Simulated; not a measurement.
# YFeO2, a composed functional +U: a self-consistent calculation at fixed positions

Program: an electronic-structure code (development build), plane waves with its own PAW datasets. The cell is a known structure type with other elements put in, then strained and with its atoms displaced. It was generated, and needn't be a real material.

## Input

Lengths are in Å, energies in eV and positions fractional. Keys for the starting density, mixing and convergence are left out.

```yaml
crystal:
  lattice:
    - [3.838493, -0.034307, -0.109331]
    - [-0.034307, 3.770885, 0.023511]
    - [-0.095189, 0.02047, 3.353704]
  atoms:
    - { symbol: "Y", position: [0.511507, 0.492742, 0.470455] }
    - { symbol: Fe, position: [0.009466, 0.074912, 0.015419] }
    - { symbol: O, position: [0.508571, 0.966436, 0.000295] }
    - { symbol: O, position: [0.00427, 0.508949, 0.97568] }
kpoints:
  mp_grid: { grid: [5, 5, 5], shift: [0.0, 0.0, 0.5] }
magnetization:
  spin_polarized: true
scf:
  occupations: { method: fermi_dirac }
hamiltonian:
  pseudopotentials: { kind: paw }
  xc: { exchange: r2scan, correlation: pbe }
  hubbard:
    projectors: all-electron-ortho-atomic
    sites: [{ species: Fe, l: d, u_eff: 2.9 }, { species: O, l: p, u_eff: 3.7 }]
basis:
  ecutwfc: 500
```

## Result

- Free energy: -9480.9972 eV per cell, -2370.2493 eV per atom (its zero depends on the PAW datasets)
- Energy extrapolated to zero smearing: -9480.9912 eV per cell
- Valence electrons: 39
- k-points at the start of the run: 63
- Spin: collinear
- Total spin moment of the cell: about 3.2 μB

Electrons near each atom are the smooth valence density's integral over a sphere (radii in Å: Y 1.40, Fe 1.40, O 0.95). The spheres may overlap, only waves up to 11 Å⁻¹ are summed, and the values aren't ionic charges. The spin moments are the program's own, from other spheres that don't overlap.

| Atom | Electrons | Spin moment, μB |
|---|---|---|
| Y 1 | 8.77 | -0.05 |
| Fe 2 | 16.84 | 2.77 |
| O 3 | 5.86 | 0.04 |
| O 4 | 5.98 | 0.09 |

Long-wave Fourier components of the smooth valence density, as its integral over the cell times exp(-iG·r), in electrons:

| h k l | d, Å | Re | Im |
|---|---|---|---|
| 1 0 0 | 3.833 | 6.18 | -0.15 |
| 0 1 0 | 3.770 | 4.82 | -4.76 |
| 0 0 1 | 3.349 | 15.8 | -1.53 |
| 1 -1 0 | 2.712 | 6.09 | 4.84 |
| 1 1 0 | 2.665 | 5.29 | -5.90 |
| 1 0 -1 | 2.596 | 14.5 | -1.25 |
| 0 1 1 | 2.519 | 12.5 | -4.02 |
| 0 1 -1 | 2.490 | 13.5 | -2.55 |
| 1 0 1 | 2.454 | 13.8 | -0.38 |
| 1 -1 -1 | 2.159 | -2.01 | 6.73 |
| 1 1 -1 | 2.118 | -1.60 | -2.83 |
| 1 -1 1 | 2.059 | -1.02 | 2.74 |
| 1 1 1 | 2.054 | -2.37 | -6.25 |
| 2 0 0 | 1.917 | 16.3 | -1.79 |

This state isn't known to be the ground state.
